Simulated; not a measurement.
# Li2Cl4Ba2, PBE: a self-consistent calculation at fixed positions

Program: an electronic-structure code (development build), plane waves with its own PAW datasets. The cell is a known structure type with other elements put in, at an estimated volume. It was generated, and needn't be a real material.

## Input

Lengths are in Å, energies in eV and positions fractional. Keys for the starting density, mixing and convergence are left out.

```yaml
crystal:
  lattice:
    - [0.0, 4.12304, 0.0]
    - [7.142572, -2.06152, 0.0]
    - [0.0, 0.0, -7.231381]
  atoms:
    - { symbol: Li, position: [0.1029, 0.2058, 0.25] }
    - { symbol: Li, position: [0.8971, 0.7942, 0.75] }
    - { symbol: Cl, position: [0.0, 0.0, 0.0] }
    - { symbol: Cl, position: [0.0, 0.0, 0.5] }
    - { symbol: Cl, position: [0.3038, 0.6076, 0.75] }
    - { symbol: Cl, position: [0.6962, 0.3924, 0.25] }
    - { symbol: Ba, position: [0.6271, 0.2542, 0.75] }
    - { symbol: Ba, position: [0.3729, 0.7458, 0.25] }
kpoints:
  mp_grid: { grid: [5, 3, 3], shift: [0.0, 0.5, 0.5] }
magnetization:
  spin_polarized: false
scf:
  occupations: { method: fermi_dirac }
  lower_state_search: "off"
hamiltonian:
  pseudopotentials: { kind: paw }
  xc: pbe
basis:
  ecutwfc: 420
```

## Result

- Free energy: -16639.8798 eV per cell, -2079.9850 eV per atom (its zero depends on the PAW datasets)
- Energy extrapolated to zero smearing: -16639.7994 eV per cell
- Valence electrons: 54
- k-points at the start of the run: 16
- Spin: not polarised

Electrons near each atom are the smooth valence density's integral over a sphere (radii in Å: Li 1.40, Cl 1.28, Ba 1.40). The spheres may overlap, only waves up to 11 Å⁻¹ are summed, and the values aren't ionic charges.

| Atom | Electrons |
|---|---|
| Li 1 | 2.86 |
| Li 2 | 2.86 |
| Cl 3 | 6.26 |
| Cl 4 | 6.26 |
| Cl 5 | 6.21 |
| Cl 6 | 6.21 |
| Ba 7 | 7.38 |
| Ba 8 | 7.38 |

Long-wave Fourier components of the smooth valence density, as its integral over the cell times exp(-iG·r), in electrons:

| h k l | d, Å | Re | Im |
|---|---|---|---|
| 0 1 0 | 7.143 | 3.69 | 0.00 |
| 0 1 1 | 5.082 | 1.60 | 0.00 |
| 0 1 -1 | 5.082 | -1.60 | 0.00 |
| 1 0 0 | 3.961 | 2.67 | 0.00 |
| 1 -1 0 | 3.961 | 2.67 | 0.00 |
| 0 0 2 | 3.616 | -13.3 | 0.00 |
| 0 2 0 | 3.571 | -1.96 | 0.00 |
| 1 0 1 | 3.474 | -0.48 | 0.00 |
| 1 0 -1 | 3.474 | 0.48 | 0.00 |
| 1 -1 1 | 3.474 | 0.47 | 0.00 |
| 1 -1 -1 | 3.474 | -0.47 | 0.00 |
| 0 1 2 | 3.226 | 13.0 | 0.00 |
| 0 1 -2 | 3.226 | 13.0 | 0.00 |
| 0 2 1 | 3.202 | 5.13 | 0.00 |

This state isn't known to be the ground state.
